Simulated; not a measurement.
# Cu2Ga2S4, PBE: a self-consistent calculation at fixed positions

Program: an electronic-structure code (development build), plane waves with its own PAW datasets. The cell is a slab in vacuum. It was generated, and needn't be a real material.

## Input

Lengths are in Å, energies in eV and positions fractional. Keys for the starting density, mixing and convergence are left out.

```yaml
crystal:
  lattice:
    - [5.526337, 0.0, 0.0]
    - [-2.760241, -6.0433, 0.0]
    - [0.0, 0.0, 21.16165025]
  atoms:
    - { symbol: Cu, position: [0.997566, 0.928349, 0.42484692] }
    - { symbol: Cu, position: [0.058537, 0.124758, 0.59833] }
    - { symbol: Ga, position: [0.366385, 0.713768, 0.55804129] }
    - { symbol: Ga, position: [0.626353, 0.301265, 0.48409914] }
    - { symbol: S, position: [0.037215, 0.628316, 0.45647935] }
    - { symbol: S, position: [0.716651, 0.966623, 0.52611785] }
    - { symbol: S, position: [0.447344, 0.450018, 0.56242959] }
    - { symbol: S, position: [0.335594, 0.256767, 0.40167] }
kpoints:
  mp_grid: { grid: [4, 3, 1], shift: [0.0, 0.0, 0.0] }
magnetization:
  spin_polarized: false
scf:
  occupations: { method: gaussian, width: 0.1814 }
  lower_state_search: "off"
hamiltonian:
  pseudopotentials: { kind: paw }
  xc: pbe
efield:
  axis: 3
  dipole_correction: true
  amplitude: -0.223
basis:
  ecutwfc: 420
```

## Result

- Free energy: -24423.2483 eV per cell, -3052.9060 eV per atom (its zero depends on the PAW datasets)
- Energy extrapolated to zero smearing: -24423.2257 eV per cell
- Valence electrons: 88
- k-points at the start of the run: 7
- Spin: not polarised

Electrons near each atom are the smooth valence density's integral over a sphere (radii in Å: Cu 1.40, Ga 1.40, S 1.32). The spheres may overlap, only waves up to 11 Å⁻¹ are summed, and the values aren't ionic charges.

| Atom | Electrons |
|---|---|
| Cu 1 | 18.41 |
| Cu 2 | 18.19 |
| Ga 3 | 12.54 |
| Ga 4 | 11.94 |
| S 5 | 5.20 |
| S 6 | 5.41 |
| S 7 | 5.58 |
| S 8 | 5.19 |

Long-wave Fourier components of the smooth valence density, as its integral over the cell times exp(-iG·r), in electrons:

| h k l | d, Å | Re | Im |
|---|---|---|---|
| 0 0 1 | 21.162 | -78.8 | 3.83 |
| 0 0 2 | 10.581 | 54.4 | -5.87 |
| 0 0 3 | 7.054 | -23.2 | 5.09 |
| 0 1 0 | 6.043 | 18.3 | -6.37 |
| 0 1 1 | 5.811 | -10.9 | 4.12 |
| 0 1 -1 | 5.811 | -19.0 | 5.21 |
| 0 0 4 | 5.290 | -5.12 | -1.67 |
| 0 1 2 | 5.248 | -0.08 | 1.20 |
| 0 1 -2 | 5.248 | 12.2 | -2.48 |
| 1 0 0 | 5.027 | 14.5 | -8.34 |
| 1 -1 0 | 5.025 | 24.3 | -1.17 |
| 1 0 1 | 4.891 | -6.36 | 3.89 |
| 1 0 -1 | 4.891 | -15.5 | 7.87 |
| 1 -1 1 | 4.889 | -33.2 | 2.49 |

This state isn't known to be the ground state.
